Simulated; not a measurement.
# Se6B2Gd2, a composed functional +U: a self-consistent calculation at fixed positions

Program: an electronic-structure code (development build), plane waves with its own PAW datasets. The cell is a known structure type with other elements put in, then strained and with its atoms displaced. It was generated, and needn't be a real material.

## Input

Lengths are in Å, energies in eV and positions fractional. Keys for the starting density, mixing and convergence are left out.

```yaml
crystal:
  lattice:
    - [-2.92351, 0.058185, 6.389747]
    - [6.326147, -0.081258, -0.003201]
    - [1.621533, 6.172749, 3.212744]
  atoms:
    - { symbol: Se, position: [0.088425, 0.105127, 0.845756] }
    - { symbol: Se, position: [0.928866, 0.446281, 0.162917] }
    - { symbol: B, position: [0.728443, 0.813783, 0.03116] }
    - { symbol: B, position: [0.786291, 0.343138, 0.950409] }
    - { symbol: Se, position: [0.520905, 0.950575, 0.121667] }
    - { symbol: Se, position: [0.625828, 0.548315, 0.868932] }
    - { symbol: Se, position: [0.684001, 0.580789, 0.324352] }
    - { symbol: Se, position: [0.037506, 0.428692, 0.656894] }
    - { symbol: Gd, position: [0.10776, 0.089188, 0.360517] }
    - { symbol: Gd, position: [0.460951, 0.940705, 0.65121] }
kpoints:
  mp_grid: { grid: [3, 4, 3], shift: [0.5, 0.5, 0.0] }
magnetization:
  spin_polarized: false
scf:
  occupations: { method: cold, width: 0.0998 }
hamiltonian:
  pseudopotentials: { kind: paw }
  xc:
    exchange: { pbe: { weight: 1.0, kappa: 0.805, mu: 0.273 } }
    correlation: { pbe: { weight: 1.0, beta: 0.0725 } }
  hubbard:
    projectors: all-electron-ortho-atomic
    sites: [{ species: Gd, l: f, u_eff: 2.98 }]
basis:
  ecutwfc: 420
```

## Result

- Free energy: -52053.1390 eV per cell, -5205.3139 eV per atom (its zero depends on the PAW datasets)
- Energy extrapolated to zero smearing: -52053.1382 eV per cell
- Valence electrons: 138
- k-points at the start of the run: 18
- Spin: not polarised

Electrons near each atom are the smooth valence density's integral over a sphere (radii in Å: Se 1.40, B 1.15, Gd 1.40). The spheres may overlap, only waves up to 11 Å⁻¹ are summed, and the values aren't ionic charges.

| Atom | Electrons |
|---|---|
| Se 1 | 15.13 |
| Se 2 | 15.13 |
| B 3 | 2.83 |
| B 4 | 2.82 |
| Se 5 | 15.22 |
| Se 6 | 15.07 |
| Se 7 | 15.12 |
| Se 8 | 15.16 |
| Gd 9 | 15.78 |
| Gd 10 | 15.79 |

Eigenvalues of the Hubbard occupation matrices (for one spin):

- Gd 9 4f: 0.00 0.00 0.00 0.98 0.99 0.99 0.99
- Gd 10 4f: 0.00 0.00 0.00 0.98 0.99 0.99 0.99

Long-wave Fourier components of the smooth valence density, as its integral over the cell times exp(-iG·r), in electrons:

| h k l | d, Å | Re | Im |
|---|---|---|---|
| 0 0 1 | 6.183 | 7.44 | 0.35 |
| 1 0 1 | 5.690 | 7.82 | 13.2 |
| 1 0 0 | 5.661 | 6.31 | 11.8 |
| 1 -1 0 | 5.583 | -0.10 | 0.24 |
| 0 1 0 | 5.256 | -1.31 | -6.15 |
| 0 1 1 | 5.173 | 1.04 | 3.73 |
| 1 -1 1 | 4.198 | -9.81 | -1.81 |
| 1 -1 -1 | 4.092 | 9.71 | 0.23 |
| 1 1 1 | 3.594 | 0.15 | 1.57 |
| 1 0 2 | 3.474 | -11.5 | 7.92 |
| 1 0 -1 | 3.453 | -19.2 | 13.0 |
| 0 1 -1 | 3.384 | -6.62 | -1.53 |
| 2 -1 1 | 3.360 | -22.3 | -6.17 |
| 2 -1 0 | 3.326 | 21.2 | 6.98 |

This state isn't known to be the ground state.
